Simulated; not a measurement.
# SrO6GeTe, PBE: a self-consistent calculation at fixed positions

Program: an electronic-structure code (development build), plane waves with its own PAW datasets. The cell matches entry 1522217 of the Crystallography Open Database, at 0.989 times its volume per atom.

## Input

Lengths are in Å, energies in eV and positions fractional. Keys for the starting density, mixing and convergence are left out.

```yaml
crystal:
  lattice:
    - [2.523764, 4.371287, 0.0]
    - [-2.523764, 4.371287, 0.0]
    - [0.0, 0.0, 5.384597]
  atoms:
    - { symbol: Sr, position: [0.0, 0.0, 0.0] }
    - { symbol: O, position: [0.38, 0.625, 0.3111] }
    - { symbol: O, position: [0.995, 0.38, 0.3111] }
    - { symbol: O, position: [0.625, 0.995, 0.3111] }
    - { symbol: O, position: [0.995, 0.625, 0.6889] }
    - { symbol: O, position: [0.625, 0.38, 0.6889] }
    - { symbol: O, position: [0.38, 0.995, 0.6889] }
    - { symbol: Ge, position: [0.6667, 0.6666, 0.5] }
    - { symbol: Te, position: [0.3333, 0.3334, 0.5] }
kpoints:
  mp_grid: { grid: [4, 4, 4], shift: [0.0, 0.0, 0.0] }
magnetization:
  spin_polarized: false
scf:
  occupations: { method: gaussian, width: 0.0295 }
  lower_state_search: "off"
hamiltonian:
  pseudopotentials: { kind: paw }
  xc: pbe
basis:
  ecutwfc: 420
```

## Result

- Free energy: -18224.3966 eV per cell, -2024.9330 eV per atom (its zero depends on the PAW datasets)
- Energy extrapolated to zero smearing: -18224.3966 eV per cell
- Valence electrons: 76
- k-points at the start of the run: 24
- Spin: not polarised

Electrons near each atom are the smooth valence density's integral over a sphere (radii in Å: Sr 1.40, O 0.95, Ge 1.40, Te 1.40). The spheres may overlap, only waves up to 11 Å⁻¹ are summed, and the values aren't ionic charges.

| Atom | Electrons |
|---|---|
| Sr 1 | 8.02 |
| O 2 | 5.83 |
| O 3 | 5.83 |
| O 4 | 5.83 |
| O 5 | 5.83 |
| O 6 | 5.83 |
| O 7 | 5.83 |
| Ge 8 | 14.89 |
| Te 9 | 15.67 |

Long-wave Fourier components of the smooth valence density, as its integral over the cell times exp(-iG·r), in electrons:

| h k l | d, Å | Re | Im |
|---|---|---|---|
| 0 0 1 | 5.385 | -29.9 | 0.00 |
| 0 1 0 | 4.371 | -9.47 | 0.15 |
| 1 1 0 | 4.371 | -9.46 | -0.15 |
| 1 0 0 | 4.371 | -9.46 | 0.15 |
| 0 1 1 | 3.394 | 16.9 | -0.24 |
| 0 1 -1 | 3.394 | 16.9 | -0.24 |
| 1 0 1 | 3.394 | 16.9 | -0.24 |
| 1 0 -1 | 3.394 | 16.9 | -0.24 |
| 1 1 1 | 3.394 | 16.9 | 0.24 |
| 1 1 -1 | 3.394 | 16.9 | 0.24 |
| 0 0 2 | 2.692 | 3.33 | 0.00 |
| 1 2 0 | 2.524 | 8.96 | 0.00 |
| 1 -1 0 | 2.524 | 8.96 | 0.00 |
| 2 1 0 | 2.524 | 8.96 | 0.00 |

This state isn't known to be the ground state.
